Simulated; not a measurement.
# O6TaYBa2, r2SCAN: a self-consistent calculation at fixed positions

Program: an electronic-structure code (development build), plane waves with its own PAW datasets. The cell is strained, with displaced atoms. It was generated, and needn't be a real material.

## Input

Lengths are in Å, energies in eV and positions fractional. Keys for the starting density, mixing and convergence are left out.

```yaml
crystal:
  lattice:
    - [0.092871, 5.548637, 0.079908]
    - [5.72576, 0.092871, 0.106657]
    - [2.833675, 2.764084, -4.007304]
  atoms:
    - { symbol: O, position: [0.283419, 0.239762, 0.99517] }
    - { symbol: O, position: [0.24587, 0.73, 0.998301] }
    - { symbol: O, position: [0.719794, 0.754534, 0.005168] }
    - { symbol: O, position: [0.757795, 0.278278, 0.002797] }
    - { symbol: Ta, position: [0.501121, 0.501482, 0.999122] }
    - { symbol: O, position: [0.273214, 0.27875, 0.456248] }
    - { symbol: O, position: [0.728907, 0.7269, 0.54473] }
    - { symbol: "Y", position: [0.00362, 0.00235, 0.994441] }
    - { symbol: Ba, position: [0.748109, 0.254942, 0.497898] }
    - { symbol: Ba, position: [0.253496, 0.756215, 0.495705] }
kpoints:
  mp_grid: { grid: [4, 4, 5], shift: [0.5, 0.0, 0.5] }
magnetization:
  spin_polarized: false
scf:
  occupations: { method: gaussian, width: 0.0235 }
  lower_state_search: "off"
hamiltonian:
  pseudopotentials: { kind: paw }
  xc: r2scan
basis:
  ecutwfc: 500
```

## Result

- Free energy: -29161.2953 eV per cell, -2916.1295 eV per atom (its zero depends on the PAW datasets)
- Energy extrapolated to zero smearing: -29161.2953 eV per cell
- Valence electrons: 80
- k-points at the start of the run: 40
- Spin: not polarised

Electrons near each atom are the smooth valence density's integral over a sphere (radii in Å: O 0.95, Ta 1.40, Y 1.40, Ba 1.40). The spheres may overlap, only waves up to 11 Å⁻¹ are summed, and the values aren't ionic charges.

| Atom | Electrons |
|---|---|
| O 1 | 5.86 |
| O 2 | 5.92 |
| O 3 | 5.86 |
| O 4 | 5.91 |
| Ta 5 | 12.78 |
| O 6 | 5.88 |
| O 7 | 5.88 |
| Y 8 | 9.64 |
| Ba 9 | 7.45 |
| Ba 10 | 7.45 |

Long-wave Fourier components of the smooth valence density, as the integral over the cell of the density times exp(-iG·r), in electrons:

| h k l | d, Å | Re | Im |
|---|---|---|---|
| 0 1 0 | 4.773 | -4.46 | 0.05 |
| 1 0 0 | 4.652 | -5.04 | -0.08 |
| 0 1 1 | 4.613 | -3.70 | 0.28 |
| 1 0 1 | 4.535 | -4.17 | 0.13 |
| 0 0 1 | 4.097 | 15.9 | 0.06 |
| 1 1 1 | 4.047 | 15.2 | -0.69 |
| 1 -1 0 | 3.919 | 15.0 | -0.67 |
| 1 1 0 | 2.947 | 9.45 | -0.77 |
| 0 2 1 | 2.860 | 9.03 | -0.55 |
| 1 -1 1 | 2.840 | 8.62 | 0.07 |
| 1 -1 -1 | 2.824 | 8.29 | -0.69 |
| 1 1 2 | 2.816 | 8.35 | -0.04 |
| 2 0 1 | 2.772 | 8.55 | 0.21 |
| 0 1 -1 | 2.501 | 1.54 | -0.15 |

This state isn't known to be the ground state.
